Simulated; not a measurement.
# La2NiO4, r2SCAN +U: a self-consistent calculation at fixed positions

Program: an electronic-structure code (development build), plane waves with its own PAW datasets. The cell matches entry 2002192 of the Crystallography Open Database, at 1.028 times its volume per atom.

## Input

Lengths are in Å, energies in eV and positions fractional. Keys for the starting density, mixing and convergence are left out.

```yaml
crystal:
  lattice:
    - [-1.95256748, 1.95256748, 6.38205437]
    - [1.95256748, -1.95256748, 6.38205437]
    - [1.95256748, 1.95256748, -6.38205437]
  atoms:
    - { symbol: La, position: [0.3614, 0.3614, 0.0] }
    - { symbol: La, position: [0.6386, 0.6386, 0.0] }
    - { symbol: Ni, position: [0.0, 0.0, 0.0] }
    - { symbol: O, position: [0.5, 0.0, 0.5] }
    - { symbol: O, position: [0.0, 0.5, 0.5] }
    - { symbol: O, position: [0.177, 0.177, 0.0] }
    - { symbol: O, position: [0.823, 0.823, 0.0] }
kpoints:
  mp_grid: { grid: [5, 5, 6], shift: [0.0, 0.0, 0.0] }
magnetization:
  spin_polarized: true
scf:
  occupations: { method: fermi_dirac }
hamiltonian:
  pseudopotentials: { kind: paw }
  xc: r2scan
  hubbard:
    projectors: all-electron-ortho-atomic
    sites: [{ species: Ni, l: d, u_eff: 4.7 }]
basis:
  ecutwfc: 500
```

## Result

- Free energy: -20658.2681 eV per cell, -2951.1812 eV per atom (its zero depends on the PAW datasets)
- Energy extrapolated to zero smearing: -20658.2672 eV per cell
- Valence electrons: 64
- k-points at the start of the run: 48
- Spin: collinear
- Total spin moment of the cell: about 2.0 μB

Electrons near each atom are the smooth valence density's integral over a sphere (radii in Å: La 1.40, Ni 1.38, O 0.95). The spheres may overlap, only waves up to 11 Å⁻¹ are summed, and the values aren't ionic charges. The spin moments are the program's own, from other spheres that don't overlap.

| Atom | Electrons | Spin moment, μB |
|---|---|---|
| La 1 | 8.13 | 0.00 |
| La 2 | 8.13 | 0.00 |
| Ni 3 | 18.02 | 1.71 |
| O 4 | 5.79 | 0.07 |
| O 5 | 5.79 | 0.07 |
| O 6 | 5.65 | 0.04 |
| O 7 | 5.65 | 0.04 |

Eigenvalues of the Hubbard occupation matrices (spin up; spin down):

- Ni 3 3d: 0.99 0.99 0.99 0.99 0.99; 0.10 0.16 0.99 0.99 0.99

Long-wave Fourier components of the smooth valence density, as its integral over the cell times exp(-iG·r), in electrons:

| h k l | d, Å | Re | Im |
|---|---|---|---|
| 1 1 -1 | 6.382 | 18.3 | 0.00 |
| 0 1 0 | 3.734 | 12.1 | 0.00 |
| 0 1 -1 | 3.734 | 12.1 | 0.00 |
| 1 0 0 | 3.734 | 12.1 | 0.00 |
| 1 0 -1 | 3.734 | 12.1 | 0.00 |
| 2 2 -2 | 3.191 | 12.6 | 0.00 |
| 2 1 -2 | 2.877 | 10.9 | 0.00 |
| 1 2 -2 | 2.877 | 10.9 | 0.00 |
| 1 2 -1 | 2.877 | 10.9 | 0.00 |
| 2 1 -1 | 2.877 | 10.9 | 0.00 |
| 0 0 1 | 2.761 | 19.9 | 0.00 |
| 1 -1 0 | 2.761 | 19.9 | 0.00 |
| 0 2 -1 | 2.534 | -1.65 | 0.00 |
| 1 1 0 | 2.534 | -1.65 | 0.00 |

This state isn't known to be the ground state.
